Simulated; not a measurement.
# BrAg, PBE: a self-consistent calculation at fixed positions

Program: an electronic-structure code (development build), plane waves with its own PAW datasets. The cell is strained, with displaced atoms. It was generated, and needn't be a real material.

## Input

Lengths are in Å, energies in eV and positions fractional. Keys for the starting density, mixing and convergence are left out.

```yaml
crystal:
  lattice:
    - [-0.039559, 2.70326, 2.752681]
    - [2.787403, -0.074094, 2.787217]
    - [2.73286, 2.683253, -0.019551]
  atoms:
    - { symbol: Br, position: [0.541093, 0.446802, 0.484489] }
    - { symbol: Ag, position: [0.961918, 0.975288, 0.076906] }
kpoints:
  mp_grid: { grid: [6, 6, 6], shift: [0.5, 0.5, 0.0] }
magnetization:
  spin_polarized: false
scf:
  occupations: { method: fermi_dirac }
  lower_state_search: "off"
hamiltonian:
  pseudopotentials: { kind: paw }
  xc: pbe
basis:
  ecutwfc: 420
```

## Result

- Free energy: -10373.9755 eV per cell, -5186.9877 eV per atom (its zero depends on the PAW datasets)
- Energy extrapolated to zero smearing: -10373.9755 eV per cell
- Valence electrons: 26
- k-points at the start of the run: 108
- Spin: not polarised

Electrons near each atom are the smooth valence density's integral over a sphere (radii in Å: Br 1.40, Ag 1.40). The spheres may overlap, only waves up to 11 Å⁻¹ are summed, and the values aren't ionic charges.

| Atom | Electrons |
|---|---|
| Br 1 | 6.24 |
| Ag 2 | 18.07 |

Long-wave Fourier components of the smooth valence density, as its integral over the cell times exp(-iG·r), in electrons:

| h k l | d, Å | Re | Im |
|---|---|---|---|
| 0 1 0 | 3.253 | 10.1 | 0.98 |
| 1 0 0 | 3.200 | 9.76 | 3.96 |
| 0 0 1 | 3.169 | 8.52 | -6.43 |
| 1 1 1 | 3.138 | 9.96 | -1.70 |
| 1 1 0 | 2.779 | 13.5 | 4.79 |
| 0 1 1 | 2.779 | 13.5 | -2.87 |
| 1 0 1 | 2.729 | 13.7 | -3.22 |
| 1 -1 0 | 1.981 | 8.90 | 0.30 |
| 1 2 1 | 1.970 | 8.86 | 0.88 |
| 0 1 -1 | 1.966 | 7.28 | 5.07 |
| 1 0 -1 | 1.960 | 6.78 | 5.20 |
| 2 1 1 | 1.928 | 8.52 | 1.15 |
| 1 1 2 | 1.915 | 7.22 | -4.15 |
| 0 2 1 | 1.694 | 6.29 | -1.21 |

This state isn't known to be the ground state.
